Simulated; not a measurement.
# TaCu3N2Sc2O4, a composed functional: a self-consistent calculation at fixed positions

Program: an electronic-structure code (development build), plane waves with its own PAW datasets. The cell is a stack of two films. It was generated, and needn't be a real material.

## Input

Lengths are in Å, energies in eV and positions fractional. Keys for the starting density, mixing and convergence are left out.

```yaml
crystal:
  lattice:
    - [3.224017, -0.03171, -0.00714]
    - [-1.63947, 2.846248, 0.020088]
    - [-0.04101, 0.109557, 18.727817]
  atoms:
    - { symbol: Ta, position: [0.597537, 0.594294, 0.203469] }
    - { symbol: Cu, position: [0.271937, 0.914624, 0.051353] }
    - { symbol: "N", position: [0.240011, 0.904461, 0.163645] }
    - { symbol: "N", position: [0.939193, 0.276714, 0.249435] }
    - { symbol: Cu, position: [0.658807, 0.024657, 0.934538] }
    - { symbol: Cu, position: [0.016102, 0.687034, 0.612774] }
    - { symbol: Sc, position: [0.362556, 0.350868, 0.767656] }
    - { symbol: Sc, position: [0.336593, 0.351365, 0.445851] }
    - { symbol: O, position: [0.677879, 0.045063, 0.827188] }
    - { symbol: O, position: [0.006593, 0.681617, 0.510119] }
    - { symbol: O, position: [0.638678, 0.991697, 0.391325] }
    - { symbol: O, position: [0.041746, 0.698348, 0.715476] }
kpoints:
  mp_grid: { grid: [6, 6, 1], shift: [0.5, 0.5, 0.5] }
magnetization:
  spin_polarized: false
scf:
  occupations: { method: gaussian, width: 0.0165 }
  lower_state_search: "off"
hamiltonian:
  pseudopotentials: { kind: paw }
  xc: { exchange: pbe, correlation: lda }
basis:
  ecutwfc: 420
```

## Result

- Free energy: -37394.7090 eV per cell, -3116.2258 eV per atom (its zero depends on the PAW datasets)
- Energy extrapolated to zero smearing: -37394.7079 eV per cell
- Valence electrons: 126
- k-points at the start of the run: 18
- Spin: not polarised

Electrons near each atom are the smooth valence density's integral over a sphere (radii in Å: Ta 1.40, Cu 1.40, N 1.02, Sc 1.40, O 0.95). The spheres may overlap, only waves up to 11 Å⁻¹ are summed, and the values aren't ionic charges.

| Atom | Electrons |
|---|---|
| Ta 1 | 11.86 |
| Cu 2 | 18.25 |
| N 3 | 5.19 |
| N 4 | 4.97 |
| Cu 5 | 18.26 |
| Cu 6 | 18.59 |
| Sc 7 | 9.91 |
| Sc 8 | 9.81 |
| O 9 | 5.73 |
| O 10 | 5.70 |
| O 11 | 5.64 |
| O 12 | 5.78 |

Long-wave Fourier components of the smooth valence density, as its integral over the cell times exp(-iG·r), in electrons:

| h k l | d, Å | Re | Im |
|---|---|---|---|
| 0 0 1 | 18.727 | 8.99 | 7.26 |
| 0 0 2 | 9.363 | 9.38 | -10.5 |
| 0 0 3 | 6.242 | -0.74 | 2.44 |
| 0 0 4 | 4.682 | 4.11 | 12.2 |
| 0 0 5 | 3.745 | 20.1 | -8.65 |
| 0 0 6 | 3.121 | -25.1 | 3.22 |
| 0 1 0 | 2.830 | 16.2 | 17.6 |
| 1 -1 0 | 2.825 | -20.5 | -13.8 |
| 0 1 1 | 2.803 | 28.4 | -6.39 |
| 1 -1 -1 | 2.797 | -17.1 | 17.3 |
| 0 1 -1 | 2.793 | 35.6 | -2.98 |
| 1 -1 1 | 2.789 | -8.48 | 2.61 |
| 1 0 0 | 2.778 | -0.28 | -5.86 |
| 1 0 1 | 2.749 | -26.1 | 11.5 |

This state isn't known to be the ground state.
